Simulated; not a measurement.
# Fe2Sr3F5Cl2, a composed functional: a self-consistent calculation at fixed positions

Program: an electronic-structure code (development build), plane waves with its own PAW datasets. The cell is a known structure type with other elements put in, at an estimated volume. It was generated, and needn't be a real material.

## Input

Lengths are in Å, energies in eV and positions fractional. Keys for the starting density, mixing and convergence are left out.

```yaml
crystal:
  lattice:
    - [0.0, 4.01703345, 0.0]
    - [4.01703345, 0.0, 0.0]
    - [2.00851722, 2.00851722, -12.08130085]
  atoms:
    - { symbol: Fe, position: [0.42101, 0.42101, 0.15798] }
    - { symbol: Fe, position: [0.57899, 0.57899, 0.84202] }
    - { symbol: Sr, position: [0.0, 0.0, 0.0] }
    - { symbol: F, position: [0.5, 0.5, 0.0] }
    - { symbol: Cl, position: [0.29498, 0.29498, 0.41004] }
    - { symbol: Cl, position: [0.70502, 0.70502, 0.58996] }
    - { symbol: F, position: [0.0901, 0.5901, 0.8198] }
    - { symbol: F, position: [0.5901, 0.0901, 0.8198] }
    - { symbol: F, position: [0.9099, 0.4099, 0.1802] }
    - { symbol: F, position: [0.4099, 0.9099, 0.1802] }
    - { symbol: Sr, position: [0.15742, 0.15742, 0.68516] }
    - { symbol: Sr, position: [0.84258, 0.84258, 0.31484] }
kpoints:
  mp_grid: { grid: [5, 5, 2], shift: [0.5, 0.5, 0.0] }
magnetization:
  spin_polarized: false
scf:
  occupations: { method: fermi_dirac, width: 0.031 }
  lower_state_search: "off"
hamiltonian:
  pseudopotentials: { kind: paw }
  xc:
    exchange: { pbe: { weight: 1.0, kappa: 1.116, mu: 0.1101 } }
    correlation: pbesol
basis:
  ecutwfc: 420
```

## Result

- Free energy: -25463.1748 eV per cell, -2121.9312 eV per atom (its zero depends on the PAW datasets)
- Energy extrapolated to zero smearing: -25463.1628 eV per cell
- Valence electrons: 111
- k-points at the start of the run: 18
- Spin: not polarised

Electrons near each atom are the smooth valence density's integral over a sphere (radii in Å: Fe 1.40, Sr 1.40, F 0.96, Cl 1.28). The spheres may overlap, only waves up to 11 Å⁻¹ are summed, and the values aren't ionic charges.

| Atom | Electrons |
|---|---|
| Fe 1 | 16.16 |
| Fe 2 | 16.16 |
| Sr 3 | 7.98 |
| F 4 | 6.75 |
| Cl 5 | 6.21 |
| Cl 6 | 6.21 |
| F 7 | 6.72 |
| F 8 | 6.72 |
| F 9 | 6.72 |
| F 10 | 6.72 |
| Sr 11 | 8.02 |
| Sr 12 | 8.02 |

Long-wave Fourier components of the smooth valence density, as its integral over the cell times exp(-iG·r), in electrons:

| h k l | d, Å | Re | Im |
|---|---|---|---|
| 0 0 1 | 12.081 | 26.3 | 0.00 |
| 0 0 2 | 6.041 | -19.9 | 0.00 |
| 0 0 3 | 4.027 | -24.6 | 0.00 |
| 0 1 0 | 3.963 | -19.1 | 0.00 |
| 0 1 1 | 3.963 | -19.1 | 0.00 |
| 1 0 0 | 3.963 | -19.1 | 0.00 |
| 1 0 1 | 3.963 | -19.1 | 0.00 |
| 0 1 2 | 3.595 | -6.78 | 0.00 |
| 0 1 -1 | 3.595 | -6.78 | 0.00 |
| 1 0 2 | 3.595 | -6.78 | 0.00 |
| 1 0 -1 | 3.595 | -6.78 | 0.00 |
| 0 1 3 | 3.089 | 12.7 | 0.00 |
| 0 1 -2 | 3.089 | 12.7 | 0.00 |
| 1 0 3 | 3.089 | 12.7 | 0.00 |

This state isn't known to be the ground state.
